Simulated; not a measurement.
# TeRb2Br6, PBEsol: a self-consistent calculation at fixed positions

Program: an electronic-structure code (development build), plane waves with its own PAW datasets. The cell is a known structure type with other elements put in, at an estimated volume. It was generated, and needn't be a real material.

## Input

Lengths are in Å, energies in eV and positions fractional. Keys for the starting density, mixing and convergence are left out.

```yaml
crystal:
  lattice:
    - [0.0, 5.292286, 5.292286]
    - [5.292286, 0.0, 5.292286]
    - [5.292286, 5.292286, 0.0]
  atoms:
    - { symbol: Te, position: [0.0, 0.0, 0.0] }
    - { symbol: Rb, position: [0.25, 0.25, 0.25] }
    - { symbol: Rb, position: [0.75, 0.75, 0.75] }
    - { symbol: Br, position: [0.755, 0.245, 0.245] }
    - { symbol: Br, position: [0.245, 0.755, 0.245] }
    - { symbol: Br, position: [0.245, 0.755, 0.755] }
    - { symbol: Br, position: [0.755, 0.245, 0.755] }
    - { symbol: Br, position: [0.245, 0.245, 0.755] }
    - { symbol: Br, position: [0.755, 0.755, 0.245] }
kpoints:
  mp_grid: { grid: [3, 3, 3], shift: [0.0, 0.0, 0.0] }
magnetization:
  spin_polarized: false
scf:
  occupations: { method: fermi_dirac, width: 0.043 }
  lower_state_search: "off"
hamiltonian:
  pseudopotentials: { kind: paw }
  xc: pbesol
basis:
  ecutwfc: 420
```

## Result

- Free energy: -29763.4254 eV per cell, -3307.0473 eV per atom (its zero depends on the PAW datasets)
- Energy extrapolated to zero smearing: -29763.4254 eV per cell
- Valence electrons: 76
- k-points at the start of the run: 4
- Spin: not polarised

Electrons near each atom are the smooth valence density's integral over a sphere (radii in Å: Te 1.40, Rb 1.40, Br 1.40). The spheres may overlap, only waves up to 11 Å⁻¹ are summed, and the values aren't ionic charges.

| Atom | Electrons |
|---|---|
| Te 1 | 14.06 |
| Rb 2 | 7.43 |
| Rb 3 | 7.43 |
| Br 4 | 6.09 |
| Br 5 | 6.09 |
| Br 6 | 6.09 |
| Br 7 | 6.09 |
| Br 8 | 6.09 |
| Br 9 | 6.09 |

Long-wave Fourier components of the smooth valence density, as its integral over the cell times exp(-iG·r), in electrons:

| h k l | d, Å | Re | Im |
|---|---|---|---|
| 0 1 0 | 6.111 | 14.6 | 0.00 |
| 1 0 0 | 6.111 | 14.6 | 0.00 |
| 1 1 1 | 6.111 | 14.6 | 0.00 |
| 0 0 1 | 6.111 | 14.6 | 0.00 |
| 0 1 1 | 5.292 | 10.2 | 0.00 |
| 1 0 1 | 5.292 | 10.2 | 0.00 |
| 1 1 0 | 5.292 | 10.2 | 0.00 |
| 0 1 -1 | 3.742 | 13.3 | 0.00 |
| 1 0 -1 | 3.742 | 13.3 | 0.00 |
| 1 1 2 | 3.742 | 13.3 | 0.00 |
| 1 2 1 | 3.742 | 13.3 | 0.00 |
| 1 -1 0 | 3.742 | 13.3 | 0.00 |
| 2 1 1 | 3.742 | 13.3 | 0.00 |
| 0 2 1 | 3.191 | 9.50 | 0.00 |

This state isn't known to be the ground state.
